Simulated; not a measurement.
# Fe6N2, r2SCAN with spin-orbit coupling: a self-consistent calculation at fixed positions

Program: an electronic-structure code (development build), plane waves with its own PAW datasets. The cell is strained, with displaced atoms. It was generated, and needn't be a real material.

## Input

Lengths are in Å, energies in eV and positions fractional. Keys for the starting density, mixing and convergence are left out.

```yaml
crystal:
  lattice:
    - [4.857593, -0.021031, 0.081777]
    - [-2.44701, 3.953031, 0.141483]
    - [0.075305, 0.193918, 4.318403]
  atoms:
    - { symbol: Fe, position: [0.29927, 0.272464, 0.265753], spin: 4, spin_axis: [0.01742, 0.04485, 0.99884] }
    - { symbol: Fe, position: [0.689946, 0.997011, 0.244626], spin: 4, spin_axis: [0.01742, 0.04485, 0.99884] }
    - { symbol: Fe, position: [0.028182, 0.665842, 0.232411], spin: 4, spin_axis: [0.01742, 0.04485, 0.99884] }
    - { symbol: Fe, position: [0.709144, 0.689189, 0.824], spin: 4, spin_axis: [0.01742, 0.04485, 0.99884] }
    - { symbol: Fe, position: [0.988446, 0.364928, 0.775068], spin: 4, spin_axis: [0.01742, 0.04485, 0.99884] }
    - { symbol: Fe, position: [0.374648, 0.99762, 0.723367], spin: 4, spin_axis: [0.01742, 0.04485, 0.99884] }
    - { symbol: "N", position: [0.301843, 0.619271, 0.531801] }
    - { symbol: "N", position: [0.641198, 0.335776, 0.036958] }
kpoints:
  mp_grid: { grid: [5, 5, 4], shift: [0.5, 0.5, 0.0] }
magnetization:
  noncollinear: true
  spin_orbit: true
scf:
  occupations: { method: fermi_dirac }
hamiltonian:
  pseudopotentials: { kind: paw_fr }
  xc: r2scan
basis:
  ecutwfc: 500
```

## Result

- Free energy: -27675.5528 eV per cell, -3459.4441 eV per atom (its zero depends on the PAW datasets)
- Energy extrapolated to zero smearing: -27675.4699 eV per cell
- Valence electrons: 106
- k-points at the start of the run: 100
- Spin: spinor wavefunctions
- Total spin moment of the cell: about (0.2, 0.6, 14.2) μB

Electrons near each atom are the smooth valence density's integral over a sphere (radii in Å: Fe 1.40, N 1.02). The spheres may overlap, only waves up to 11 Å⁻¹ are summed, and the values aren't ionic charges. The spin moments are the program's own, under a smooth weight round each atom that overlaps its neighbours', so an atom can show some of a neighbour's spin and they needn't add up to the total.

| Atom | Electrons | Spin moment (x, y, z), μB |
|---|---|---|
| Fe 1 | 16.36 | 0.04, 0.11, 2.39 |
| Fe 2 | 16.18 | 0.04, 0.12, 2.56 |
| Fe 3 | 16.24 | 0.04, 0.11, 2.45 |
| Fe 4 | 16.44 | 0.04, 0.10, 2.33 |
| Fe 5 | 17.04 | 0.03, 0.09, 1.91 |
| Fe 6 | 16.24 | 0.04, 0.11, 2.48 |
| N 7 | 5.32 | 0.01, 0.03, 0.64 |
| N 8 | 5.43 | 0.01, 0.04, 0.78 |

Long-wave Fourier components of the smooth valence density, as its integral over the cell times exp(-iG·r), in electrons:

| h k l | d, Å | Re | Im |
|---|---|---|---|
| 0 0 1 | 4.303 | 6.50 | -1.74 |
| 1 -1 0 | 4.152 | -8.98 | -1.63 |
| 1 0 0 | 4.110 | 0.94 | 1.05 |
| 0 1 0 | 3.930 | -0.64 | 0.42 |
| 1 0 1 | 3.094 | -1.43 | 11.0 |
| 0 1 1 | 3.043 | -7.98 | -3.56 |
| 1 -1 -1 | 3.015 | 3.37 | 1.51 |
| 1 -1 1 | 2.961 | 3.39 | -10.2 |
| 1 0 -1 | 2.864 | 5.86 | 15.2 |
| 0 1 -1 | 2.778 | -0.84 | 4.82 |
| 2 -1 0 | 2.428 | -23.0 | 5.58 |
| 1 -2 0 | 2.317 | -13.3 | 2.60 |
| 1 1 0 | 2.295 | -30.6 | 3.35 |
| 0 0 2 | 2.151 | -44.5 | 4.19 |

This state isn't known to be the ground state.
